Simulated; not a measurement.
# H3Rh3Sb3, PBE: a self-consistent calculation at fixed positions

Program: an electronic-structure code (development build), plane waves with its own PAW datasets. The cell is a known structure type with other elements put in, at an estimated volume. It was generated, and needn't be a real material.

## Input

Lengths are in Å, energies in eV and positions fractional. Keys for the starting density, mixing and convergence are left out.

```yaml
crystal:
  lattice:
    - [6.547721, 0.0, 0.0]
    - [-3.273861, 5.670496, 0.0]
    - [0.0, 0.0, 3.751656]
  atoms:
    - { symbol: H, position: [0.58, 0.0, 0.5] }
    - { symbol: H, position: [0.42, 0.42, 0.5] }
    - { symbol: H, position: [0.0, 0.58, 0.5] }
    - { symbol: Rh, position: [0.255, 0.0, 0.0] }
    - { symbol: Rh, position: [0.745, 0.745, 0.0] }
    - { symbol: Rh, position: [0.0, 0.255, 0.0] }
    - { symbol: Sb, position: [0.0, 0.0, 0.5] }
    - { symbol: Sb, position: [0.3333, 0.6667, 0.0] }
    - { symbol: Sb, position: [0.6667, 0.3333, 0.0] }
kpoints:
  mp_grid: { grid: [3, 3, 5], shift: [0.0, 0.0, 0.0] }
magnetization:
  spin_polarized: false
scf:
  occupations: { method: tetrahedron }
  lower_state_search: "off"
hamiltonian:
  pseudopotentials: { kind: paw }
  xc: pbe
basis:
  ecutwfc: 420
```

## Result

- Free energy: -38703.8508 eV per cell, -4300.4279 eV per atom (its zero depends on the PAW datasets)
- Valence electrons: 99
- k-points at the start of the run: 12
- Spin: not polarised

Electrons near each atom are the smooth valence density's integral over a sphere (radii in Å: H 0.66, Rh 1.40, Sb 1.40). The spheres may overlap, only waves up to 11 Å⁻¹ are summed, and the values aren't ionic charges.

| Atom | Electrons |
|---|---|
| H 1 | 0.49 |
| H 2 | 0.49 |
| H 3 | 0.49 |
| Rh 4 | 16.56 |
| Rh 5 | 16.56 |
| Rh 6 | 16.56 |
| Sb 7 | 13.57 |
| Sb 8 | 13.22 |
| Sb 9 | 13.22 |

Long-wave Fourier components of the smooth valence density, as its integral over the cell times exp(-iG·r), in electrons:

| h k l | d, Å | Re | Im |
|---|---|---|---|
| 0 1 0 | 5.670 | 13.2 | 0.00 |
| 1 0 0 | 5.670 | 13.2 | 0.00 |
| 1 -1 0 | 5.670 | 13.2 | 0.00 |
| 0 0 1 | 3.752 | 45.7 | 0.00 |
| 1 1 0 | 3.274 | 15.2 | -22.4 |
| 1 -2 0 | 3.274 | 15.2 | -22.4 |
| 2 -1 0 | 3.274 | 15.2 | 22.4 |
| 0 1 1 | 3.129 | -7.39 | 0.00 |
| 0 1 -1 | 3.129 | -7.39 | 0.00 |
| 1 0 1 | 3.129 | -7.39 | 0.00 |
| 1 0 -1 | 3.129 | -7.39 | 0.00 |
| 1 -1 1 | 3.129 | -7.40 | 0.00 |
| 1 -1 -1 | 3.129 | -7.40 | 0.00 |
| 0 2 0 | 2.835 | -8.84 | 0.00 |

This state isn't known to be the ground state.
